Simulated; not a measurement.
# B4Fe2MoGaAl2Si2, a composed functional: a self-consistent calculation at fixed positions

Program: an electronic-structure code (development build), plane waves with its own PAW datasets. The cell is a stack of two films. It was generated, and needn't be a real material.

## Input

Lengths are in Å, energies in eV and positions fractional. Keys for the starting density, mixing and convergence are left out.

```yaml
crystal:
  lattice:
    - [3.447879, -0.092835, -0.077942]
    - [-0.918177, 6.964484, 0.129034]
    - [-0.157162, 0.117852, 7.12867]
  atoms:
    - { symbol: B, position: [0.072985, 0.83593, 0.233151] }
    - { symbol: B, position: [0.175593, 0.04156, 0.191463] }
    - { symbol: B, position: [0.520174, 0.71382, 0.255753] }
    - { symbol: B, position: [0.73625, 0.177986, 0.166074] }
    - { symbol: Fe, position: [0.316737, 0.329149, 0.334296] }
    - { symbol: Fe, position: [0.932819, 0.539601, 0.100491] }
    - { symbol: Mo, position: [0.594322, 0.882483, 0.03399] }
    - { symbol: Ga, position: [0.637622, 0.887845, 0.479533] }
    - { symbol: Al, position: [0.638774, 0.525924, 0.857745] }
    - { symbol: Al, position: [0.159398, 0.259026, 0.669418] }
    - { symbol: Si, position: [0.650368, 0.156739, 0.860105] }
    - { symbol: Si, position: [0.145178, 0.630579, 0.669277] }
kpoints:
  mp_grid: { grid: [5, 3, 3], shift: [0.0, 0.5, 0.0] }
magnetization:
  spin_polarized: false
scf:
  occupations: { method: fermi_dirac }
  lower_state_search: "off"
hamiltonian:
  pseudopotentials: { kind: paw }
  xc: { exchange: b88, correlation: lyp }
basis:
  ecutwfc: 420
```

## Result

- Free energy: -20713.6034 eV per cell, -1726.1336 eV per atom (its zero depends on the PAW datasets)
- Energy extrapolated to zero smearing: -20713.4371 eV per cell
- Valence electrons: 85
- k-points at the start of the run: 23
- Spin: not polarised

Electrons near each atom are the smooth valence density's integral over a sphere (radii in Å: B 1.15, Fe 1.40, Mo 1.40, Ga 1.40, Al 1.40, Si 1.40). The spheres may overlap, only waves up to 11 Å⁻¹ are summed, and the values aren't ionic charges.

| Atom | Electrons |
|---|---|
| B 1 | 3.51 |
| B 2 | 3.34 |
| B 3 | 3.16 |
| B 4 | 2.79 |
| Fe 5 | 15.43 |
| Fe 6 | 15.84 |
| Mo 7 | 13.27 |
| Ga 8 | 12.04 |
| Al 9 | 3.10 |
| Al 10 | 2.43 |
| Si 11 | 3.89 |
| Si 12 | 3.39 |

Long-wave Fourier components of the smooth valence density, as its integral over the cell times exp(-iG·r), in electrons:

| h k l | d, Å | Re | Im |
|---|---|---|---|
| 0 0 1 | 7.121 | 8.06 | -26.8 |
| 0 1 0 | 6.935 | -1.69 | 6.18 |
| 0 1 1 | 5.047 | -8.79 | 12.3 |
| 0 1 -1 | 4.893 | -2.88 | 1.16 |
| 0 0 2 | 3.560 | 7.89 | -4.85 |
| 0 2 0 | 3.467 | 3.97 | 18.2 |
| 1 0 0 | 3.404 | -6.86 | 5.77 |
| 1 -1 0 | 3.264 | -0.72 | 10.3 |
| 0 1 2 | 3.208 | 23.0 | 19.6 |
| 0 2 1 | 3.156 | 20.7 | -11.6 |
| 0 1 -2 | 3.128 | -2.35 | 10.6 |
| 1 0 -1 | 3.120 | 14.5 | 9.00 |
| 0 2 -1 | 3.080 | 2.14 | -11.9 |
| 1 -1 -1 | 3.028 | -13.9 | -3.03 |

This state isn't known to be the ground state.
